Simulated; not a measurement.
# Os4Sc2, PBE: a self-consistent calculation at fixed positions

Program: an electronic-structure code (development build), plane waves with its own PAW datasets. The cell is a known structure type with other elements put in, at an estimated volume. It was generated, and needn't be a real material.

## Input

Lengths are in Å, energies in eV and positions fractional. Keys for the starting density, mixing and convergence are left out.

```yaml
crystal:
  lattice:
    - [0.0, 3.662495, 3.662495]
    - [3.662495, 0.0, 3.662495]
    - [3.662495, 3.662495, 0.0]
  atoms:
    - { symbol: Os, position: [0.625, 0.625, 0.625] }
    - { symbol: Os, position: [0.125, 0.625, 0.625] }
    - { symbol: Os, position: [0.625, 0.625, 0.125] }
    - { symbol: Os, position: [0.625, 0.125, 0.625] }
    - { symbol: Sc, position: [0.0, 0.0, 0.0] }
    - { symbol: Sc, position: [0.25, 0.25, 0.25] }
kpoints:
  mp_grid: { grid: [4, 4, 4], shift: [0.0, 0.0, 0.0] }
magnetization:
  spin_polarized: false
scf:
  occupations: { method: gaussian, width: 0.1716 }
  lower_state_search: "off"
hamiltonian:
  pseudopotentials: { kind: paw }
  xc: pbe
basis:
  ecutwfc: 420
```

## Result

- Free energy: -49811.5700 eV per cell, -8301.9283 eV per atom (its zero depends on the PAW datasets)
- Energy extrapolated to zero smearing: -49811.5103 eV per cell
- Valence electrons: 86
- k-points at the start of the run: 8
- Spin: not polarised

Electrons near each atom are the smooth valence density's integral over a sphere (radii in Å: Os 1.40, Sc 1.40). The spheres may overlap, only waves up to 11 Å⁻¹ are summed, and the values aren't ionic charges.

| Atom | Electrons |
|---|---|
| Os 1 | 15.16 |
| Os 2 | 15.16 |
| Os 3 | 15.16 |
| Os 4 | 15.16 |
| Sc 5 | 9.64 |
| Sc 6 | 9.64 |

Long-wave Fourier components of the smooth valence density, as the integral over the cell of the density times exp(-iG·r), in electrons:

| h k l | d, Å | Re | Im |
|---|---|---|---|
| 1 1 1 | 4.229 | -8.70 | -8.70 |
| 0 0 1 | 4.229 | -8.70 | 8.70 |
| 0 1 0 | 4.229 | -8.70 | 8.70 |
| 1 0 0 | 4.229 | -8.70 | 8.70 |
| 0 1 -1 | 2.590 | 10.9 | 0.00 |
| 1 0 -1 | 2.590 | 10.9 | 0.00 |
| 1 1 2 | 2.590 | 10.9 | 0.00 |
| 1 2 1 | 2.590 | 10.9 | 0.00 |
| 1 -1 0 | 2.590 | 10.9 | 0.00 |
| 2 1 1 | 2.590 | 10.9 | 0.00 |
| 0 2 1 | 2.209 | 13.2 | 13.2 |
| 1 2 2 | 2.209 | 13.2 | -13.2 |
| 2 0 1 | 2.209 | 13.2 | 13.2 |
| 2 1 2 | 2.209 | 13.2 | -13.2 |

This state isn't known to be the ground state.
